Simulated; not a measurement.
# S2Li2Ti2, r2SCAN: a self-consistent calculation at fixed positions

Program: an electronic-structure code (development build), plane waves with its own PAW datasets. The cell is a known structure type with other elements put in, at an estimated volume. It was generated, and needn't be a real material.

## Input

Lengths are in Å, energies in eV and positions fractional. Keys for the starting density, mixing and convergence are left out.

```yaml
crystal:
  lattice:
    - [3.79303213, 0.0, 0.0]
    - [0.0, 3.79303213, 0.0]
    - [0.0, 0.0, 6.30938522]
  atoms:
    - { symbol: S, position: [0.25, 0.25, 0.723] }
    - { symbol: S, position: [0.75, 0.75, 0.277] }
    - { symbol: Li, position: [0.25, 0.25, 0.151] }
    - { symbol: Li, position: [0.75, 0.75, 0.849] }
    - { symbol: Ti, position: [0.75, 0.25, 0.5] }
    - { symbol: Ti, position: [0.25, 0.75, 0.5] }
kpoints:
  mp_grid: { grid: [5, 5, 3], shift: [0.0, 0.0, 0.5] }
magnetization:
  spin_polarized: true
scf:
  occupations: { method: fermi_dirac }
hamiltonian:
  pseudopotentials: { kind: paw }
  xc: r2scan
total_charge: -2
basis:
  ecutwfc: 500
```

## Result

- Free energy: -7215.2041 eV per cell, -1202.5340 eV per atom (its zero depends on the PAW datasets)
- Energy extrapolated to zero smearing: -7215.1374 eV per cell
- Valence electrons: 44
- k-points at the start of the run: 12
- Spin: collinear, with every site's spin moment under 0.01 μB

Electrons near each atom are the smooth valence density's integral over a sphere (radii in Å: S 1.32, Li 1.40, Ti 1.40). The spheres may overlap, only waves up to 11 Å⁻¹ are summed, and the values aren't ionic charges.

| Atom | Electrons |
|---|---|
| S 1 | 5.87 |
| S 2 | 5.87 |
| Li 3 | 2.89 |
| Li 4 | 2.89 |
| Ti 5 | 11.85 |
| Ti 6 | 11.85 |

Long-wave Fourier components of the smooth valence density, as its integral over the cell times exp(-iG·r), in electrons:

| h k l | d, Å | Re | Im |
|---|---|---|---|
| 0 0 1 | 6.309 | -20.0 | 0.00 |
| 0 1 1 | 3.251 | 2.74 | 0.00 |
| 0 1 -1 | 3.251 | -2.74 | 0.00 |
| 1 0 1 | 3.251 | 2.74 | 0.00 |
| 1 0 -1 | 3.251 | -2.74 | 0.00 |
| 0 0 2 | 3.155 | 8.83 | 0.00 |
| 1 1 0 | 2.682 | 5.63 | 0.00 |
| 1 -1 0 | 2.682 | -5.63 | 0.00 |
| 1 1 1 | 2.468 | -13.8 | 0.00 |
| 1 1 -1 | 2.468 | -13.8 | 0.00 |
| 1 -1 1 | 2.468 | 13.8 | 0.00 |
| 1 -1 -1 | 2.468 | 13.8 | 0.00 |
| 0 1 2 | 2.425 | -4.00 | 0.00 |
| 0 1 -2 | 2.425 | 4.00 | 0.00 |

This state isn't known to be the ground state.
